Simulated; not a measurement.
# Zn6Ge3La2, PBE: a self-consistent calculation at fixed positions

Program: an electronic-structure code (development build), plane waves with its own PAW datasets. The cell is strained, with displaced atoms. It was generated, and needn't be a real material.

## Input

Lengths are in Å, energies in eV and positions fractional. Keys for the starting density, mixing and convergence are left out.

```yaml
crystal:
  lattice:
    - [7.853439, 0.003426, -0.004514]
    - [-3.923753, 6.775564, -0.00162]
    - [-0.00243, -0.002409, 4.207976]
  atoms:
    - { symbol: Zn, position: [0.188931, 0.01001, 0.999145] }
    - { symbol: Zn, position: [0.816335, 0.813084, 0.000213] }
    - { symbol: Zn, position: [0.999631, 0.190211, 0.004006] }
    - { symbol: Ge, position: [0.375989, 0.994211, 0.499638] }
    - { symbol: Ge, position: [0.622543, 0.617282, 0.505386] }
    - { symbol: Ge, position: [0.998137, 0.380737, 0.49969] }
    - { symbol: La, position: [0.333238, 0.665799, 0.001917] }
    - { symbol: La, position: [0.66782, 0.328437, 0.999501] }
    - { symbol: Zn, position: [0.710578, 0.001676, 0.518575] }
    - { symbol: Zn, position: [0.29356, 0.292259, 0.500081] }
    - { symbol: Zn, position: [0.996006, 0.707363, 0.499809] }
kpoints:
  mp_grid: { grid: [3, 3, 4], shift: [0.5, 0.5, 0.0] }
magnetization:
  spin_polarized: false
scf:
  occupations: { method: fermi_dirac }
  lower_state_search: "off"
hamiltonian:
  pseudopotentials: { kind: paw }
  xc: pbe
basis:
  ecutwfc: 420
```

## Result

- Free energy: -45304.2554 eV per cell, -4118.5687 eV per atom (its zero depends on the PAW datasets)
- Energy extrapolated to zero smearing: -45304.2292 eV per cell
- Valence electrons: 136
- k-points at the start of the run: 19
- Spin: not polarised

Electrons near each atom are the smooth valence density's integral over a sphere (radii in Å: Zn 1.40, Ge 1.40, La 1.40). The spheres may overlap, only waves up to 11 Å⁻¹ are summed, and the values aren't ionic charges.

| Atom | Electrons |
|---|---|
| Zn 1 | 11.37 |
| Zn 2 | 11.35 |
| Zn 3 | 11.37 |
| Ge 4 | 13.09 |
| Ge 5 | 13.08 |
| Ge 6 | 13.10 |
| La 7 | 8.19 |
| La 8 | 8.20 |
| Zn 9 | 11.15 |
| Zn 10 | 11.16 |
| Zn 11 | 11.19 |

Long-wave Fourier components of the smooth valence density, as its integral over the cell times exp(-iG·r), in electrons:

| h k l | d, Å | Re | Im |
|---|---|---|---|
| 1 0 0 | 6.798 | 10.8 | 0.33 |
| 1 -1 0 | 6.793 | 10.3 | -0.32 |
| 0 1 0 | 6.777 | 9.92 | -0.71 |
| 0 0 1 | 4.208 | -21.5 | 1.21 |
| 2 -1 0 | 3.927 | -15.8 | 13.5 |
| 1 1 0 | 3.918 | -16.5 | -14.2 |
| 1 -2 0 | 3.915 | -16.5 | -13.4 |
| 1 0 -1 | 3.580 | 12.7 | 0.38 |
| 1 -1 -1 | 3.578 | 12.4 | 0.68 |
| 0 1 -1 | 3.577 | 12.2 | -1.71 |
| 1 -1 1 | 3.576 | 11.0 | 0.82 |
| 1 0 1 | 3.575 | 10.1 | -1.09 |
| 0 1 1 | 3.573 | 11.5 | -0.15 |
| 2 0 0 | 3.399 | -4.19 | 1.59 |

This state isn't known to be the ground state.
